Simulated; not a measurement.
# Ir2Ge6Cr2, PBE: a self-consistent calculation at fixed positions

Program: an electronic-structure code (development build), plane waves with its own PAW datasets. The cell is a known structure type with other elements put in, at an estimated volume. It was generated, and needn't be a real material.

## Input

Lengths are in Å, energies in eV and positions fractional. Keys for the starting density, mixing and convergence are left out.

```yaml
crystal:
  lattice:
    - [5.745146, 0.0, 0.0]
    - [-2.872573, 4.975444, 0.0]
    - [0.0, 0.0, 5.337217]
  atoms:
    - { symbol: Ir, position: [0.3333, 0.6667, 0.75] }
    - { symbol: Ir, position: [0.6666, 0.3333, 0.25] }
    - { symbol: Ge, position: [0.19322, 0.3864, 0.25] }
    - { symbol: Ge, position: [0.80682, 0.19322, 0.75] }
    - { symbol: Ge, position: [0.6136, 0.80682, 0.25] }
    - { symbol: Ge, position: [0.80678, 0.6136, 0.75] }
    - { symbol: Ge, position: [0.19318, 0.80678, 0.25] }
    - { symbol: Ge, position: [0.3864, 0.19318, 0.75] }
    - { symbol: Cr, position: [0.0, 0.0, 0.0] }
    - { symbol: Cr, position: [0.0, 0.0, 0.5] }
kpoints:
  mp_grid: { grid: [4, 4, 4], shift: [0.0, 0.0, 0.0] }
magnetization:
  spin_polarized: false
scf:
  occupations: { method: gaussian, width: 0.0848 }
  lower_state_search: "off"
hamiltonian:
  pseudopotentials: { kind: paw }
  xc: pbe
basis:
  ecutwfc: 420
```

## Result

- Free energy: -56388.2466 eV per cell, -5638.8247 eV per atom (its zero depends on the PAW datasets)
- Energy extrapolated to zero smearing: -56388.2250 eV per cell
- Valence electrons: 146
- k-points at the start of the run: 30
- Spin: not polarised

Electrons near each atom are the smooth valence density's integral over a sphere (radii in Å: Ir 1.40, Ge 1.40, Cr 1.40). The spheres may overlap, only waves up to 11 Å⁻¹ are summed, and the values aren't ionic charges.

| Atom | Electrons |
|---|---|
| Ir 1 | 15.74 |
| Ir 2 | 15.74 |
| Ge 3 | 13.29 |
| Ge 4 | 13.29 |
| Ge 5 | 13.29 |
| Ge 6 | 13.29 |
| Ge 7 | 13.29 |
| Ge 8 | 13.29 |
| Cr 9 | 14.12 |
| Cr 10 | 14.12 |

Long-wave Fourier components of the smooth valence density, as its integral over the cell times exp(-iG·r), in electrons:

| h k l | d, Å | Re | Im |
|---|---|---|---|
| 0 1 0 | 4.975 | 8.74 | 0.00 |
| 1 0 0 | 4.975 | 8.72 | 0.00 |
| 1 -1 0 | 4.975 | 8.72 | 0.00 |
| 0 1 1 | 3.639 | 5.64 | 0.00 |
| 0 1 -1 | 3.639 | -5.64 | 0.00 |
| 1 0 1 | 3.639 | -5.64 | 0.01 |
| 1 0 -1 | 3.639 | 5.64 | -0.01 |
| 1 -1 1 | 3.639 | 5.64 | -0.01 |
| 1 -1 -1 | 3.639 | -5.64 | 0.01 |
| 1 1 0 | 2.873 | 23.2 | 0.01 |
| 1 -2 0 | 2.873 | 23.2 | 0.01 |
| 2 -1 0 | 2.873 | 23.2 | 0.01 |
| 0 0 2 | 2.669 | -54.1 | 0.00 |
| 0 2 0 | 2.488 | -15.1 | 0.00 |

This state isn't known to be the ground state.
